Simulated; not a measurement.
# PdH3Eu, r2SCAN: a self-consistent calculation at fixed positions

Program: an electronic-structure code (development build), plane waves with its own PAW datasets. The cell is strained, with displaced atoms. It was generated, and needn't be a real material.

## Input

Lengths are in Å, energies in eV and positions fractional. Keys for the starting density, mixing and convergence are left out.

```yaml
crystal:
  lattice:
    - [3.729569, -0.023097, 0.024431]
    - [-0.023097, 3.712449, 0.01164]
    - [0.024431, 0.01164, 3.68628]
  atoms:
    - { symbol: Pd, position: [0.002305, 0.96919, 0.999101] }
    - { symbol: H, position: [0.517569, 0.00465, 0.996137] }
    - { symbol: H, position: [0.983564, 0.493547, 0.992002] }
    - { symbol: H, position: [0.036897, 0.96492, 0.526852] }
    - { symbol: Eu, position: [0.522737, 0.481448, 0.500975] }
kpoints:
  mp_grid: { grid: [5, 5, 5], shift: [0.5, 0.0, 0.0] }
magnetization:
  spin_polarized: false
scf:
  occupations: { method: fermi_dirac }
  lower_state_search: standard
hamiltonian:
  pseudopotentials: { kind: paw }
  xc: r2scan
basis:
  ecutwfc: 500
```

## Result

- Free energy: -15809.1566 eV per cell, -3161.8313 eV per atom (its zero depends on the PAW datasets)
- Energy extrapolated to zero smearing: -15809.0761 eV per cell
- Valence electrons: 38
- k-points at the start of the run: 63
- Spin: not polarised

Electrons near each atom are the smooth valence density's integral over a sphere (radii in Å: Pd 1.40, H 0.66, Eu 1.40). The spheres may overlap, only waves up to 11 Å⁻¹ are summed, and the values aren't ionic charges.

| Atom | Electrons |
|---|---|
| Pd 1 | 17.69 |
| H 2 | 0.67 |
| H 3 | 0.68 |
| H 4 | 0.68 |
| Eu 5 | 14.77 |

Long-wave Fourier components of the smooth valence density, as its integral over the cell times exp(-iG·r), in electrons:

| h k l | d, Å | Re | Im |
|---|---|---|---|
| 1 0 0 | 3.729 | 2.99 | 1.43 |
| 0 1 0 | 3.712 | 2.70 | 1.39 |
| 0 0 1 | 3.686 | 2.91 | 0.34 |
| 1 -1 0 | 2.647 | 17.8 | -4.63 |
| 1 0 1 | 2.639 | 18.3 | -0.95 |
| 0 1 1 | 2.624 | 18.0 | 2.90 |
| 1 1 0 | 2.615 | 18.0 | 1.62 |
| 0 1 -1 | 2.607 | 17.9 | 2.69 |
| 1 0 -1 | 2.604 | 18.0 | -1.19 |
| 1 -1 1 | 2.155 | 0.19 | 0.37 |
| 1 1 1 | 2.147 | -0.09 | 1.78 |
| 1 -1 -1 | 2.145 | 0.08 | 0.11 |
| 1 1 -1 | 2.119 | -0.07 | 1.47 |
| 2 0 0 | 1.865 | 12.7 | -1.83 |

This state isn't known to be the ground state.
